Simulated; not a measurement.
# WBr, PBE: a self-consistent calculation at fixed positions

Program: an electronic-structure code (development build), plane waves with its own PAW datasets. The cell is a known structure type with other elements put in, at an estimated volume. It was generated, and needn't be a real material.

## Input

Lengths are in Å, energies in eV and positions fractional. Keys for the starting density, mixing and convergence are left out.

```yaml
crystal:
  lattice:
    - [-2.85336947, 3.03489636, 0.0]
    - [2.85336947, 0.0, 3.23911349]
    - [2.85336947, 3.03489636, 0.0]
  atoms:
    - { symbol: W, position: [0.0, 0.0, 0.0], spin: 1, spin_axis: [1.0, 0.0, 0.0] }
    - { symbol: Br, position: [0.5, 0.0, 0.5] }
kpoints:
  mp_grid: { grid: [5, 6, 5], shift: [0.5, 0.5, 0.5] }
magnetization:
  noncollinear: true
  spin_orbit: false
  spin_spiral: { q: [-0.239, 0.435, 0.258] }
scf:
  occupations: { method: fermi_dirac }
hamiltonian:
  pseudopotentials: { kind: paw }
  xc: pbe
basis:
  ecutwfc: 420
```

## Result

- Free energy: -13163.1040 eV per cell, -6581.5520 eV per atom (its zero depends on the PAW datasets)
- Energy extrapolated to zero smearing: -13163.0777 eV per cell
- Valence electrons: 21
- k-points at the start of the run: 75
- Spin: spinor wavefunctions

Electrons near each atom are the smooth valence density's integral over a sphere (radii in Å: W 1.40, Br 1.40). The spheres may overlap, only waves up to 11 Å⁻¹ are summed, and the values aren't ionic charges. The spin moments are the program's own, under a smooth weight round each atom that overlaps its neighbours', so an atom can show some of a neighbour's spin and they needn't add up to the total. Each is in the spiral's frame at its atom.

| Atom | Electrons | Spin moment (x, y, z), μB |
|---|---|---|
| W 1 | 11.97 | 2.45, 0.00, 0.00 |
| Br 2 | 6.05 | 0.05, 0.00, 0.00 |

Long-wave Fourier components of the smooth valence density, as its integral over the cell times exp(-iG·r), in electrons:

| h k l | d, Å | Re | Im |
|---|---|---|---|
| 0 0 1 | 3.499 | 4.95 | 0.00 |
| 1 0 0 | 3.499 | 4.95 | 0.00 |
| 1 -1 0 | 3.499 | 4.96 | 0.00 |
| 0 1 1 | 3.499 | 4.96 | 0.00 |
| 0 1 0 | 3.239 | 11.0 | 0.00 |
| 1 0 1 | 3.035 | 10.3 | 0.00 |
| 1 -1 -1 | 2.853 | 9.51 | 0.00 |
| 1 -1 1 | 2.215 | 6.05 | 0.00 |
| 1 1 1 | 2.215 | 6.05 | 0.00 |
| 1 0 -1 | 2.141 | 5.62 | 0.00 |
| 1 -2 -1 | 2.141 | 5.64 | 0.00 |
| 0 1 2 | 2.079 | 5.32 | 0.00 |
| 2 -1 0 | 2.079 | 5.31 | 0.00 |
| 0 1 -1 | 1.916 | 3.08 | 0.00 |

This state isn't known to be the ground state.
